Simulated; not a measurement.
# Bi2Ag6Se4, PBE: a self-consistent calculation at fixed positions

Program: an electronic-structure code (development build), plane waves with its own PAW datasets. The cell is a known structure type with other elements put in, at an estimated volume. It was generated, and needn't be a real material.

## Input

Lengths are in Å, energies in eV and positions fractional. Keys for the starting density, mixing and convergence are left out.

```yaml
crystal:
  lattice:
    - [0.0, 4.274676, 0.0]
    - [8.05749, -2.137338, 0.0]
    - [3.366416, 0.0, -8.083315]
  atoms:
    - { symbol: Bi, position: [0.1369, 0.2738, 0.9542] }
    - { symbol: Bi, position: [0.8631, 0.7262, 0.0458] }
    - { symbol: Ag, position: [0.5903, 0.1806, 0.3615] }
    - { symbol: Ag, position: [0.4097, 0.8194, 0.6385] }
    - { symbol: Se, position: [0.522, 0.044, 0.7704] }
    - { symbol: Se, position: [0.478, 0.956, 0.2296] }
    - { symbol: Ag, position: [0.0566, 0.1132, 0.6005] }
    - { symbol: Ag, position: [0.9434, 0.8868, 0.3995] }
    - { symbol: Se, position: [0.1945, 0.389, 0.3152] }
    - { symbol: Se, position: [0.8055, 0.611, 0.6848] }
    - { symbol: Ag, position: [0.6891, 0.3782, 0.5585] }
    - { symbol: Ag, position: [0.3109, 0.6218, 0.4415] }
kpoints:
  mp_grid: { grid: [5, 3, 3], shift: [0.5, 0.0, 0.5] }
magnetization:
  spin_polarized: false
scf:
  occupations: { method: cold, width: 0.028 }
  lower_state_search: "off"
hamiltonian:
  pseudopotentials: { kind: paw }
  xc: pbe
basis:
  ecutwfc: 420
```

## Result

- Free energy: -92210.1023 eV per cell, -7684.1752 eV per atom (its zero depends on the PAW datasets)
- Energy extrapolated to zero smearing: -92210.1023 eV per cell
- Valence electrons: 208
- k-points at the start of the run: 23
- Spin: not polarised

Electrons near each atom are the smooth valence density's integral over a sphere (radii in Å: Bi 1.40, Ag 1.40, Se 1.40). The spheres may overlap, only waves up to 11 Å⁻¹ are summed, and the values aren't ionic charges.

| Atom | Electrons |
|---|---|
| Bi 1 | 12.53 |
| Bi 2 | 12.53 |
| Ag 3 | 18.19 |
| Ag 4 | 18.19 |
| Se 5 | 15.10 |
| Se 6 | 15.10 |
| Ag 7 | 18.22 |
| Ag 8 | 18.22 |
| Se 9 | 15.04 |
| Se 10 | 15.04 |
| Ag 11 | 18.16 |
| Ag 12 | 18.16 |

Long-wave Fourier components of the smooth valence density, as its integral over the cell times exp(-iG·r), in electrons:

| h k l | d, Å | Re | Im |
|---|---|---|---|
| 0 0 1 | 8.083 | -67.3 | 0.00 |
| 0 1 0 | 7.438 | 18.0 | 0.00 |
| 0 1 1 | 6.969 | -2.59 | 0.00 |
| 0 1 -1 | 4.654 | 5.85 | 0.00 |
| 0 1 2 | 4.315 | -5.35 | 0.00 |
| 1 0 0 | 4.108 | -11.7 | 0.00 |
| 1 -1 0 | 4.108 | -11.7 | 0.00 |
| 0 0 2 | 4.042 | 1.29 | 0.00 |
| 0 2 1 | 4.015 | 14.0 | 0.00 |
| 1 0 1 | 3.830 | -2.82 | 0.00 |
| 1 -1 -1 | 3.830 | -2.82 | 0.00 |
| 0 2 0 | 3.719 | -6.02 | 0.00 |
| 1 0 -1 | 3.515 | 20.8 | 0.00 |
| 1 -1 1 | 3.515 | 20.8 | 0.00 |

This state isn't known to be the ground state.
